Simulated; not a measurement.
# Zr6Sn2Fe, a composed functional: a self-consistent calculation at fixed positions

Program: an electronic-structure code (development build), plane waves with its own PAW datasets. The cell is a known structure type with other elements put in, then strained and with its atoms displaced. It was generated, and needn't be a real material.

## Input

Lengths are in Å, energies in eV and positions fractional. Keys for the starting density, mixing and convergence are left out.

```yaml
crystal:
  lattice:
    - [8.114693, -0.004989, -0.007232]
    - [-4.061667, 7.009107, -0.02107]
    - [-0.003068, -0.012093, 3.434686]
  atoms:
    - { symbol: Zr, position: [0.222798, 0.969443, 0.467761] }
    - { symbol: Zr, position: [0.727203, 0.720035, 0.543498] }
    - { symbol: Zr, position: [0.98949, 0.267377, 0.536748] }
    - { symbol: Sn, position: [0.376604, 0.682281, 0.498019] }
    - { symbol: Sn, position: [0.676162, 0.348614, 0.460319] }
    - { symbol: Fe, position: [0.004418, 0.018611, 0.977818] }
    - { symbol: Zr, position: [0.62239, 0.010964, 0.045806] }
    - { symbol: Zr, position: [0.389095, 0.407279, 0.956251] }
    - { symbol: Zr, position: [0.973321, 0.584591, 0.996127] }
kpoints:
  mp_grid: { grid: [3, 3, 5], shift: [0.5, 0.5, 0.5] }
magnetization:
  spin_polarized: false
scf:
  occupations: { method: fermi_dirac }
  lower_state_search: "off"
hamiltonian:
  pseudopotentials: { kind: paw }
  xc: { exchange: b88, correlation: pbe }
basis:
  ecutwfc: 420
```

## Result

- Free energy: -41766.3712 eV per cell, -4640.7079 eV per atom (its zero depends on the PAW datasets)
- Energy extrapolated to zero smearing: -41766.2087 eV per cell
- Valence electrons: 116
- k-points at the start of the run: 23
- Spin: not polarised

Electrons near each atom are the smooth valence density's integral over a sphere (radii in Å: Zr 1.40, Sn 1.40, Fe 1.40). The spheres may overlap, only waves up to 11 Å⁻¹ are summed, and the values aren't ionic charges.

| Atom | Electrons |
|---|---|
| Zr 1 | 9.98 |
| Zr 2 | 10.13 |
| Zr 3 | 10.10 |
| Sn 4 | 12.58 |
| Sn 5 | 12.61 |
| Fe 6 | 15.74 |
| Zr 7 | 10.02 |
| Zr 8 | 10.04 |
| Zr 9 | 10.10 |

Long-wave Fourier components of the smooth valence density, as its integral over the cell times exp(-iG·r), in electrons:

| h k l | d, Å | Re | Im |
|---|---|---|---|
| 1 -1 0 | 7.026 | 7.61 | 2.61 |
| 1 0 0 | 7.019 | 5.98 | 5.07 |
| 0 1 0 | 7.006 | 2.34 | 0.16 |
| 2 -1 0 | 4.057 | 12.3 | -9.15 |
| 1 -2 0 | 4.050 | 11.2 | 1.35 |
| 1 1 0 | 4.046 | 17.2 | -8.80 |
| 2 -2 0 | 3.513 | 2.54 | 2.76 |
| 2 0 0 | 3.509 | 8.77 | -0.06 |
| 0 2 0 | 3.503 | 9.18 | -0.23 |
| 0 0 1 | 3.435 | -5.76 | 1.49 |
| 0 1 -1 | 3.093 | 12.0 | -1.93 |
| 1 0 -1 | 3.091 | 11.3 | -4.50 |
| 1 -1 1 | 3.088 | 6.82 | 8.17 |
| 1 -1 -1 | 3.083 | 13.6 | -5.73 |

This state isn't known to be the ground state.
